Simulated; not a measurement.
# Bi2O4HoBr, PBE: a self-consistent calculation at fixed positions

Program: an electronic-structure code (development build), plane waves with its own PAW datasets. The cell is strained, with displaced atoms. It was generated, and needn't be a real material.

## Input

Lengths are in Å, energies in eV and positions fractional. Keys for the starting density, mixing and convergence are left out.

```yaml
crystal:
  lattice:
    - [3.87561, 0.045468, 0.064324]
    - [0.045468, 3.812116, 0.012919]
    - [0.152132, 0.030554, 9.438575]
  atoms:
    - { symbol: Bi, position: [0.519348, 0.492254, 0.739183] }
    - { symbol: Bi, position: [0.457212, 0.519574, 0.279096] }
    - { symbol: O, position: [0.512167, 0.02533, 0.855263] }
    - { symbol: O, position: [0.001207, 0.510269, 0.861621] }
    - { symbol: O, position: [0.49807, 0.031861, 0.1607] }
    - { symbol: O, position: [0.008841, 0.47117, 0.146988] }
    - { symbol: Ho, position: [0.977794, 0.003084, 0.997343] }
    - { symbol: Br, position: [0.970204, 0.940269, 0.499184] }
kpoints:
  mp_grid: { grid: [5, 5, 2], shift: [0.0, 0.0, 0.0] }
magnetization:
  spin_polarized: false
scf:
  occupations: { method: fermi_dirac }
  lower_state_search: "off"
hamiltonian:
  pseudopotentials: { kind: paw }
  xc: pbe
basis:
  ecutwfc: 420
```

## Result

- Free energy: -41167.0362 eV per cell, -5145.8795 eV per atom (its zero depends on the PAW datasets)
- Energy extrapolated to zero smearing: -41166.7020 eV per cell
- Valence electrons: 82
- k-points at the start of the run: 26
- Spin: not polarised

Electrons near each atom are the smooth valence density's integral over a sphere (radii in Å: Bi 1.40, O 0.95, Ho 1.40, Br 1.40). The spheres may overlap, only waves up to 11 Å⁻¹ are summed, and the values aren't ionic charges.

| Atom | Electrons |
|---|---|
| Bi 1 | 12.79 |
| Bi 2 | 12.74 |
| O 3 | 5.73 |
| O 4 | 5.70 |
| O 5 | 5.67 |
| O 6 | 5.65 |
| Ho 7 | 19.00 |
| Br 8 | 6.08 |

Long-wave Fourier components of the smooth valence density, as its integral over the cell times exp(-iG·r), in electrons:

| h k l | d, Å | Re | Im |
|---|---|---|---|
| 0 0 1 | 9.435 | 24.0 | -0.08 |
| 0 0 2 | 4.717 | -5.35 | 3.53 |
| 1 0 0 | 3.873 | 0.59 | 1.57 |
| 0 1 0 | 3.811 | 0.13 | -0.47 |
| 1 0 1 | 3.625 | 10.0 | 1.75 |
| 1 0 -1 | 3.543 | 18.1 | 1.77 |
| 0 1 1 | 3.541 | 13.7 | -3.31 |
| 0 1 -1 | 3.526 | 13.0 | -3.10 |
| 0 0 3 | 3.145 | -0.45 | 1.63 |
| 1 0 2 | 3.042 | 32.7 | 2.07 |
| 0 1 2 | 2.973 | 28.4 | -0.08 |
| 0 1 -2 | 2.956 | 31.3 | 2.01 |
| 1 0 -2 | 2.947 | 31.3 | 4.67 |
| 1 1 0 | 2.749 | 12.0 | 4.89 |

This state isn't known to be the ground state.
